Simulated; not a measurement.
# Th4Co4, PBE: a self-consistent calculation at fixed positions

Program: an electronic-structure code (development build), plane waves with its own PAW datasets. The cell is strained, with displaced atoms. It was generated, and needn't be a real material.

## Input

Lengths are in Å, energies in eV and positions fractional. Keys for the starting density, mixing and convergence are left out.

```yaml
crystal:
  lattice:
    - [3.808965, -0.00914, 4.182434]
    - [1.893956, -5.425232, 0.021416]
    - [3.962055, 0.076238, -4.320068]
  atoms:
    - { symbol: Th, position: [0.166198, 0.735385, 0.913193] }
    - { symbol: Th, position: [0.654053, 0.750958, 0.418424] }
    - { symbol: Th, position: [0.30179, 0.246839, 0.550634] }
    - { symbol: Th, position: [0.777273, 0.27989, 0.023981] }
    - { symbol: Co, position: [0.301933, 0.179614, 0.07435] }
    - { symbol: Co, position: [0.796939, 0.183768, 0.564541] }
    - { symbol: Co, position: [0.192178, 0.799262, 0.369967] }
    - { symbol: Co, position: [0.622535, 0.816716, 0.919569] }
kpoints:
  mp_grid: { grid: [4, 4, 3], shift: [0.0, 0.0, 0.0] }
magnetization:
  spin_polarized: false
scf:
  occupations: { method: fermi_dirac }
  lower_state_search: "off"
hamiltonian:
  pseudopotentials: { kind: paw }
  xc: pbe
basis:
  ecutwfc: 420
```

## Result

- Free energy: -73441.2091 eV per cell, -9180.1511 eV per atom (its zero depends on the PAW datasets)
- Energy extrapolated to zero smearing: -73441.1017 eV per cell
- Valence electrons: 116
- k-points at the start of the run: 26
- Spin: not polarised

Electrons near each atom are the smooth valence density's integral over a sphere (radii in Å: Th 1.40, Co 1.39). The spheres may overlap, only waves up to 11 Å⁻¹ are summed, and the values aren't ionic charges.

| Atom | Electrons |
|---|---|
| Th 1 | 8.64 |
| Th 2 | 8.68 |
| Th 3 | 8.63 |
| Th 4 | 8.60 |
| Co 5 | 16.71 |
| Co 6 | 16.68 |
| Co 7 | 16.75 |
| Co 8 | 16.73 |

Long-wave Fourier components of the smooth valence density, as its integral over the cell times exp(-iG·r), in electrons:

| h k l | d, Å | Re | Im |
|---|---|---|---|
| 0 0 1 | 5.675 | 2.74 | -3.08 |
| 1 0 0 | 5.453 | -7.92 | -3.59 |
| 0 1 0 | 5.441 | 21.7 | 0.85 |
| 0 1 1 | 4.490 | 4.38 | 1.45 |
| 1 1 0 | 4.451 | 0.84 | -4.90 |
| 1 0 -1 | 4.249 | 6.53 | -1.87 |
| 1 0 1 | 3.677 | -30.3 | -6.89 |
| 1 1 1 | 3.638 | -30.3 | -8.65 |
| 0 1 -1 | 3.534 | -2.89 | 3.11 |
| 1 -1 0 | 3.443 | -7.19 | 2.76 |
| 1 1 -1 | 3.381 | -26.8 | -3.40 |
| 1 -1 -1 | 3.317 | 30.2 | -1.73 |
| 0 0 2 | 2.837 | 30.8 | 6.78 |
| 0 1 2 | 2.800 | -38.3 | -11.5 |

This state isn't known to be the ground state.
